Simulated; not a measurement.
# Bi2O4ISm, PBE: a self-consistent calculation at fixed positions

Program: an electronic-structure code (development build), plane waves with its own PAW datasets. The cell matches entry 1526539 of the Crystallography Open Database, at 0.991 times its volume per atom.

## Input

Lengths are in Å, energies in eV and positions fractional. Keys for the starting density, mixing and convergence are left out.

```yaml
crystal:
  lattice:
    - [3.926438, 0.0, 0.0]
    - [0.0, 3.926438, 0.0]
    - [0.0, 0.0, 9.567096]
  atoms:
    - { symbol: Bi, position: [0.5, 0.5, 0.7386] }
    - { symbol: Bi, position: [0.5, 0.5, 0.2614] }
    - { symbol: O, position: [0.5, 0.0, 0.855] }
    - { symbol: O, position: [0.0, 0.5, 0.855] }
    - { symbol: O, position: [0.5, 0.0, 0.145] }
    - { symbol: O, position: [0.0, 0.5, 0.145] }
    - { symbol: I, position: [0.0, 0.0, 0.5] }
    - { symbol: Sm, position: [0.0, 0.0, 0.0] }
kpoints:
  mp_grid: { grid: [5, 5, 2], shift: [0.5, 0.5, 0.0] }
magnetization:
  spin_polarized: false
scf:
  occupations: { method: fermi_dirac }
  lower_state_search: "off"
hamiltonian:
  pseudopotentials: { kind: paw }
  xc: pbe
basis:
  ecutwfc: 420
```

## Result

- Free energy: -42820.3865 eV per cell, -5352.5483 eV per atom (its zero depends on the PAW datasets)
- Energy extrapolated to zero smearing: -42820.0351 eV per cell
- Valence electrons: 87
- k-points at the start of the run: 12
- Spin: not polarised

Electrons near each atom are the smooth valence density's integral over a sphere (radii in Å: Bi 1.40, O 0.95, I 1.40, Sm 1.40). The spheres may overlap, only waves up to 11 Å⁻¹ are summed, and the values aren't ionic charges.

| Atom | Electrons |
|---|---|
| Bi 1 | 12.70 |
| Bi 2 | 12.70 |
| O 3 | 5.68 |
| O 4 | 5.68 |
| O 5 | 5.68 |
| O 6 | 5.68 |
| I 7 | 15.12 |
| Sm 8 | 13.75 |

Long-wave Fourier components of the smooth valence density, as its integral over the cell times exp(-iG·r), in electrons:

| h k l | d, Å | Re | Im |
|---|---|---|---|
| 0 0 1 | 9.567 | 11.2 | 0.00 |
| 0 0 2 | 4.784 | -1.78 | 0.00 |
| 0 1 0 | 3.926 | 3.46 | 0.00 |
| 1 0 0 | 3.926 | 3.46 | 0.00 |
| 0 1 1 | 3.632 | -0.04 | 0.00 |
| 0 1 -1 | 3.632 | -0.04 | 0.00 |
| 1 0 1 | 3.632 | -0.04 | 0.00 |
| 1 0 -1 | 3.632 | -0.04 | 0.00 |
| 0 0 3 | 3.189 | -15.1 | 0.00 |
| 0 1 2 | 3.035 | 34.7 | 0.00 |
| 0 1 -2 | 3.035 | 34.7 | 0.00 |
| 1 0 2 | 3.035 | 34.7 | 0.00 |
| 1 0 -2 | 3.035 | 34.7 | 0.00 |
| 1 1 0 | 2.776 | 14.6 | 0.00 |

This state isn't known to be the ground state.
